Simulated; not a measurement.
# Se2Na2Cu2, PBE0: a self-consistent calculation at fixed positions

Program: an electronic-structure code (development build), plane waves with its own PAW datasets. The cell matches entry 7221370 of the Crystallography Open Database, at 1.032 times its volume per atom.

## Input

Lengths are in Å, energies in eV and positions fractional. Keys for the starting density, mixing and convergence are left out.

```yaml
crystal:
  lattice:
    - [4.143923, 0.0, 0.0]
    - [0.0, 4.143923, 0.0]
    - [0.0, 0.0, 6.893063]
  atoms:
    - { symbol: Se, position: [0.25, 0.25, 0.723] }
    - { symbol: Se, position: [0.75, 0.75, 0.277] }
    - { symbol: Na, position: [0.25, 0.25, 0.151] }
    - { symbol: Na, position: [0.75, 0.75, 0.849] }
    - { symbol: Cu, position: [0.75, 0.25, 0.5] }
    - { symbol: Cu, position: [0.25, 0.75, 0.5] }
kpoints:
  mp_grid: { grid: [3, 3, 2], shift: [0, 0, 0] }
magnetization:
  spin_polarized: false
scf:
  occupations: { method: fermi_dirac, width: 0.027 }
hamiltonian:
  pseudopotentials: { kind: paw }
  xc: pbe0
basis:
  ecutwfc: 420
```

## Result

The hybrid ran on the mesh above. Its free energy and density were then corrected to a 4×4×3 mesh, by adding the change that a PBE run showed between the two meshes.

- Free energy: -27167.4505 eV per cell, -4527.9084 eV per atom (its zero depends on the PAW datasets)
- Valence electrons: 88
- k-points at the start of the run: 6
- Spin: not polarised

Electrons near each atom are the smooth valence density's integral over a sphere (radii in Å: Se 1.40, Na 1.40, Cu 1.40). The spheres may overlap, only waves up to 11 Å⁻¹ are summed, and the values aren't ionic charges.

| Atom | Electrons |
|---|---|
| Se 1 | 15.17 |
| Se 2 | 15.17 |
| Na 3 | 8.31 |
| Na 4 | 8.31 |
| Cu 5 | 18.46 |
| Cu 6 | 18.46 |

Long-wave Fourier components of the smooth valence density, as its integral over the cell times exp(-iG·r), in electrons:

| h k l | d, Å | Re | Im |
|---|---|---|---|
| 0 0 1 | 6.893 | -31.3 | 0.00 |
| 0 1 1 | 3.551 | 12.3 | 0.00 |
| 0 1 -1 | 3.551 | -12.3 | 0.00 |
| 1 0 1 | 3.551 | 12.3 | 0.00 |
| 1 0 -1 | 3.551 | -12.3 | 0.00 |
| 0 0 2 | 3.446 | 3.90 | 0.00 |
| 1 1 0 | 2.930 | -5.65 | 0.00 |
| 1 -1 0 | 2.930 | 5.65 | 0.00 |
| 1 1 1 | 2.697 | -31.9 | 0.00 |
| 1 1 -1 | 2.697 | -31.9 | 0.00 |
| 1 -1 1 | 2.697 | 31.9 | 0.00 |
| 1 -1 -1 | 2.697 | 31.9 | 0.00 |
| 0 1 2 | 2.650 | -18.5 | 0.00 |
| 0 1 -2 | 2.650 | 18.5 | 0.00 |

This state isn't known to be the ground state.
